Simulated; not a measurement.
# IrLa2In8, PBE: a self-consistent calculation at fixed positions

Program: an electronic-structure code (development build), plane waves with its own PAW datasets. The cell is strained, with displaced atoms. It was generated, and needn't be a real material.

## Input

Lengths are in Å, energies in eV and positions fractional. Keys for the starting density, mixing and convergence are left out.

```yaml
crystal:
  lattice:
    - [4.644818, 0.027361, -0.059238]
    - [0.027361, 4.742249, 0.085145]
    - [-0.154982, 0.222759, 12.323359]
  atoms:
    - { symbol: Ir, position: [0.995023, 0.011528, 0.496113] }
    - { symbol: La, position: [0.999025, 0.015544, 0.807383] }
    - { symbol: La, position: [0.980139, 0.010915, 0.19882] }
    - { symbol: In, position: [0.477181, 0.998475, 0.003058] }
    - { symbol: In, position: [0.005318, 0.488197, 0.998903] }
    - { symbol: In, position: [0.999037, 0.496763, 0.615098] }
    - { symbol: In, position: [0.484847, 0.004028, 0.618978] }
    - { symbol: In, position: [0.014666, 0.489806, 0.384558] }
    - { symbol: In, position: [0.506892, 0.992728, 0.38332] }
    - { symbol: In, position: [0.495279, 0.513126, 0.799834] }
    - { symbol: In, position: [0.512363, 0.500309, 0.199823] }
kpoints:
  mp_grid: { grid: [4, 4, 2], shift: [0.0, 0.5, 0.5] }
magnetization:
  spin_polarized: false
scf:
  occupations: { method: fermi_dirac }
  lower_state_search: "off"
hamiltonian:
  pseudopotentials: { kind: paw }
  xc: pbe
basis:
  ecutwfc: 420
```

## Result

- Free energy: -69222.7263 eV per cell, -6292.9751 eV per atom (its zero depends on the PAW datasets)
- Energy extrapolated to zero smearing: -69222.6601 eV per cell
- Valence electrons: 143
- k-points at the start of the run: 16
- Spin: not polarised

Electrons near each atom are the smooth valence density's integral over a sphere (radii in Å: Ir 1.40, La 1.40, In 1.40). The spheres may overlap, only waves up to 11 Å⁻¹ are summed, and the values aren't ionic charges.

| Atom | Electrons |
|---|---|
| Ir 1 | 16.05 |
| La 2 | 8.29 |
| La 3 | 8.30 |
| In 4 | 11.46 |
| In 5 | 11.45 |
| In 6 | 11.54 |
| In 7 | 11.55 |
| In 8 | 11.59 |
| In 9 | 11.59 |
| In 10 | 11.48 |
| In 11 | 11.49 |

Long-wave Fourier components of the smooth valence density, as its integral over the cell times exp(-iG·r), in electrons:

| h k l | d, Å | Re | Im |
|---|---|---|---|
| 0 0 1 | 12.314 | -14.0 | -0.57 |
| 0 0 2 | 6.157 | 10.8 | 0.91 |
| 0 1 0 | 4.740 | 7.46 | -2.62 |
| 1 0 0 | 4.643 | 7.36 | -1.33 |
| 0 1 1 | 4.478 | -15.1 | 0.13 |
| 1 0 -1 | 4.382 | -17.0 | -0.52 |
| 0 1 -1 | 4.371 | -14.2 | 1.23 |
| 1 0 1 | 4.309 | -12.9 | -0.94 |
| 0 0 3 | 4.105 | 2.59 | -0.92 |
| 0 1 2 | 3.823 | 17.0 | -0.94 |
| 1 0 -2 | 3.754 | 18.1 | -3.64 |
| 0 1 -2 | 3.692 | 17.8 | -1.89 |
| 1 0 2 | 3.663 | 19.0 | -0.83 |
| 1 1 0 | 3.338 | -12.6 | -3.90 |

This state isn't known to be the ground state.
